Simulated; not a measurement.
# S4Bi4Cl4, PBE: a self-consistent calculation at fixed positions

Program: an electronic-structure code (development build), plane waves with its own PAW datasets. The cell is strained, with displaced atoms. It was generated, and needn't be a real material.

## Input

Lengths are in Å, energies in eV and positions fractional. Keys for the starting density, mixing and convergence are left out.

```yaml
crystal:
  lattice:
    - [7.854602, -0.090188, -0.021315]
    - [-0.046491, 3.98642, 0.067566]
    - [-0.027478, 0.168969, 10.073141]
  atoms:
    - { symbol: S, position: [0.82171, 0.304353, 0.958945] }
    - { symbol: S, position: [0.662652, 0.777554, 0.453228] }
    - { symbol: S, position: [0.280976, 0.302407, 0.556376] }
    - { symbol: S, position: [0.201355, 0.765908, 0.002131] }
    - { symbol: Bi, position: [0.120937, 0.235531, 0.889484] }
    - { symbol: Bi, position: [0.352464, 0.86654, 0.357735] }
    - { symbol: Bi, position: [0.673028, 0.155952, 0.59522] }
    - { symbol: Bi, position: [0.849832, 0.66331, 0.112351] }
    - { symbol: Cl, position: [0.527061, 0.218147, 0.21226] }
    - { symbol: Cl, position: [0.977696, 0.788846, 0.690238] }
    - { symbol: Cl, position: [0.043412, 0.229576, 0.308706] }
    - { symbol: Cl, position: [0.496144, 0.802333, 0.829287] }
kpoints:
  mp_grid: { grid: [3, 5, 2], shift: [0.5, 0.0, 0.0] }
magnetization:
  spin_polarized: false
scf:
  occupations: { method: fermi_dirac }
  lower_state_search: "off"
hamiltonian:
  pseudopotentials: { kind: paw }
  xc: pbe
basis:
  ecutwfc: 420
```

## Result

- Free energy: -57513.5229 eV per cell, -4792.7936 eV per atom (its zero depends on the PAW datasets)
- Energy extrapolated to zero smearing: -57513.5189 eV per cell
- Valence electrons: 112
- k-points at the start of the run: 16
- Spin: not polarised

Electrons near each atom are the smooth valence density's integral over a sphere (radii in Å: S 1.32, Bi 1.40, Cl 1.28). The spheres may overlap, only waves up to 11 Å⁻¹ are summed, and the values aren't ionic charges.

| Atom | Electrons |
|---|---|
| S 1 | 5.65 |
| S 2 | 5.69 |
| S 3 | 5.08 |
| S 4 | 5.53 |
| Bi 5 | 12.96 |
| Bi 6 | 12.70 |
| Bi 7 | 12.92 |
| Bi 8 | 12.88 |
| Cl 9 | 6.28 |
| Cl 10 | 6.17 |
| Cl 11 | 6.16 |
| Cl 12 | 6.13 |

Long-wave Fourier components of the smooth valence density, as its integral over the cell times exp(-iG·r), in electrons:

| h k l | d, Å | Re | Im |
|---|---|---|---|
| 0 0 1 | 10.069 | 1.29 | -1.96 |
| 1 0 0 | 7.853 | 3.14 | 1.74 |
| 1 0 -1 | 6.207 | 21.7 | -6.20 |
| 1 0 1 | 6.178 | 18.9 | 3.82 |
| 0 0 2 | 5.034 | 5.06 | 4.21 |
| 1 0 -2 | 4.248 | -25.3 | 6.26 |
| 1 0 2 | 4.229 | 29.6 | 1.92 |
| 0 1 0 | 3.984 | 10.8 | -2.07 |
| 2 0 0 | 3.926 | -3.48 | -2.72 |
| 0 1 1 | 3.748 | -3.39 | 3.84 |
| 2 0 -1 | 3.664 | -12.1 | 2.34 |
| 0 1 -1 | 3.663 | -19.2 | 0.43 |
| 2 0 1 | 3.652 | 20.2 | 3.19 |
| 1 -1 0 | 3.586 | -8.17 | -0.52 |

This state isn't known to be the ground state.
